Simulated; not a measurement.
# Mo4N2, r2SCAN: a self-consistent calculation at fixed positions

Program: an electronic-structure code (development build), plane waves with its own PAW datasets. The cell is strained, with displaced atoms. It was generated, and needn't be a real material.

## Input

Lengths are in Å, energies in eV and positions fractional. Keys for the starting density, mixing and convergence are left out.

```yaml
crystal:
  lattice:
    - [-0.058429, 4.241129, 0.02452]
    - [4.149602, -0.058429, 0.020677]
    - [2.025894, 2.067998, -4.129134]
  atoms:
    - { symbol: Mo, position: [0.259188, 0.267181, 0.48148] }
    - { symbol: Mo, position: [0.008815, 0.500409, 0.984827] }
    - { symbol: Mo, position: [0.498262, 0.992435, 0.008644] }
    - { symbol: Mo, position: [0.734146, 0.739593, 0.513854] }
    - { symbol: "N", position: [0.010633, 0.997838, 0.993302] }
    - { symbol: "N", position: [0.734504, 0.239622, 0.512112] }
kpoints:
  mp_grid: { grid: [5, 5, 4], shift: [0.0, 0.0, 0.0] }
magnetization:
  spin_polarized: false
scf:
  occupations: { method: fermi_dirac }
  lower_state_search: "off"
hamiltonian:
  pseudopotentials: { kind: paw }
  xc: r2scan
basis:
  ecutwfc: 500
```

## Result

- Free energy: -20641.7518 eV per cell, -3440.2920 eV per atom (its zero depends on the PAW datasets)
- Energy extrapolated to zero smearing: -20641.6893 eV per cell
- Valence electrons: 66
- k-points at the start of the run: 51
- Spin: not polarised

Electrons near each atom are the smooth valence density's integral over a sphere (radii in Å: Mo 1.40, N 1.02). The spheres may overlap, only waves up to 11 Å⁻¹ are summed, and the values aren't ionic charges.

| Atom | Electrons |
|---|---|
| Mo 1 | 12.94 |
| Mo 2 | 12.96 |
| Mo 3 | 12.98 |
| Mo 4 | 12.98 |
| N 5 | 5.21 |
| N 6 | 5.23 |

Long-wave Fourier components of the smooth valence density, as its integral over the cell times exp(-iG·r), in electrons:

| h k l | d, Å | Re | Im |
|---|---|---|---|
| 0 0 1 | 4.151 | 0.05 | 0.60 |
| 1 0 0 | 3.794 | 1.85 | 2.81 |
| 1 0 1 | 3.758 | 3.39 | -3.06 |
| 0 1 0 | 3.726 | 2.32 | -3.15 |
| 0 1 1 | 3.696 | 3.50 | 2.98 |
| 1 -1 0 | 3.007 | -0.01 | 0.97 |
| 1 1 1 | 2.925 | -0.01 | -0.43 |
| 1 -1 -1 | 2.437 | -18.2 | 0.42 |
| 1 -1 1 | 2.434 | -18.1 | -0.62 |
| 1 1 0 | 2.408 | -17.8 | 0.31 |
| 1 1 2 | 2.374 | -17.4 | -0.69 |
| 1 0 -1 | 2.330 | 4.95 | -3.97 |
| 0 1 -1 | 2.313 | 4.20 | 3.42 |
| 1 0 2 | 2.305 | 3.97 | 3.87 |

This state isn't known to be the ground state.
